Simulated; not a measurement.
# Lu2Rb2S6, PBE: a self-consistent calculation at fixed positions

Program: an electronic-structure code (development build), plane waves with its own PAW datasets. The cell is a known structure type with other elements put in, at an estimated volume. It was generated, and needn't be a real material.

## Input

Lengths are in Å, energies in eV and positions fractional. Keys for the starting density, mixing and convergence are left out.

```yaml
crystal:
  lattice:
    - [7.189426, 0.0, 0.0]
    - [-3.594713, 6.226229, 0.0]
    - [0.0, 0.0, 6.094707]
  atoms:
    - { symbol: Lu, position: [0.0, 0.0, 0.0] }
    - { symbol: Lu, position: [0.0, 0.0, 0.5] }
    - { symbol: Rb, position: [0.3333, 0.6667, 0.75] }
    - { symbol: Rb, position: [0.6666, 0.3333, 0.25] }
    - { symbol: S, position: [0.1666, 0.3332, 0.25] }
    - { symbol: S, position: [0.8334, 0.1666, 0.75] }
    - { symbol: S, position: [0.6668, 0.8334, 0.25] }
    - { symbol: S, position: [0.8334, 0.6668, 0.75] }
    - { symbol: S, position: [0.1666, 0.8334, 0.25] }
    - { symbol: S, position: [0.3332, 0.1666, 0.75] }
kpoints:
  mp_grid: { grid: [3, 3, 3], shift: [0.0, 0.0, 0.0] }
magnetization:
  spin_polarized: false
scf:
  occupations: { method: fermi_dirac }
  lower_state_search: "off"
hamiltonian:
  pseudopotentials: { kind: paw }
  xc: pbe
basis:
  ecutwfc: 420
```

## Result

- Free energy: -41421.9450 eV per cell, -4142.1945 eV per atom (its zero depends on the PAW datasets)
- Energy extrapolated to zero smearing: -41421.8087 eV per cell
- Valence electrons: 104
- k-points at the start of the run: 8
- Spin: not polarised

Electrons near each atom are the smooth valence density's integral over a sphere (radii in Å: Lu 1.40, Rb 1.40, S 1.32). The spheres may overlap, only waves up to 11 Å⁻¹ are summed, and the values aren't ionic charges.

| Atom | Electrons |
|---|---|
| Lu 1 | 23.21 |
| Lu 2 | 23.21 |
| Rb 3 | 7.45 |
| Rb 4 | 7.45 |
| S 5 | 5.22 |
| S 6 | 5.22 |
| S 7 | 5.22 |
| S 8 | 5.22 |
| S 9 | 5.22 |
| S 10 | 5.22 |

Long-wave Fourier components of the smooth valence density, as its integral over the cell times exp(-iG·r), in electrons:

| h k l | d, Å | Re | Im |
|---|---|---|---|
| 0 1 0 | 6.226 | 42.7 | 0.00 |
| 1 0 0 | 6.226 | 42.7 | 0.00 |
| 1 -1 0 | 6.226 | 42.7 | 0.00 |
| 0 1 1 | 4.355 | -3.20 | 0.00 |
| 0 1 -1 | 4.355 | 3.20 | 0.00 |
| 1 0 1 | 4.355 | 3.20 | 0.00 |
| 1 0 -1 | 4.355 | -3.20 | 0.00 |
| 1 -1 1 | 4.355 | -3.20 | 0.00 |
| 1 -1 -1 | 4.355 | 3.20 | 0.00 |
| 1 1 0 | 3.595 | 41.1 | 0.00 |
| 1 -2 0 | 3.595 | 41.1 | 0.00 |
| 2 -1 0 | 3.595 | 41.1 | 0.01 |
| 0 2 0 | 3.113 | 22.4 | 0.00 |
| 2 0 0 | 3.113 | 22.4 | 0.00 |

This state isn't known to be the ground state.
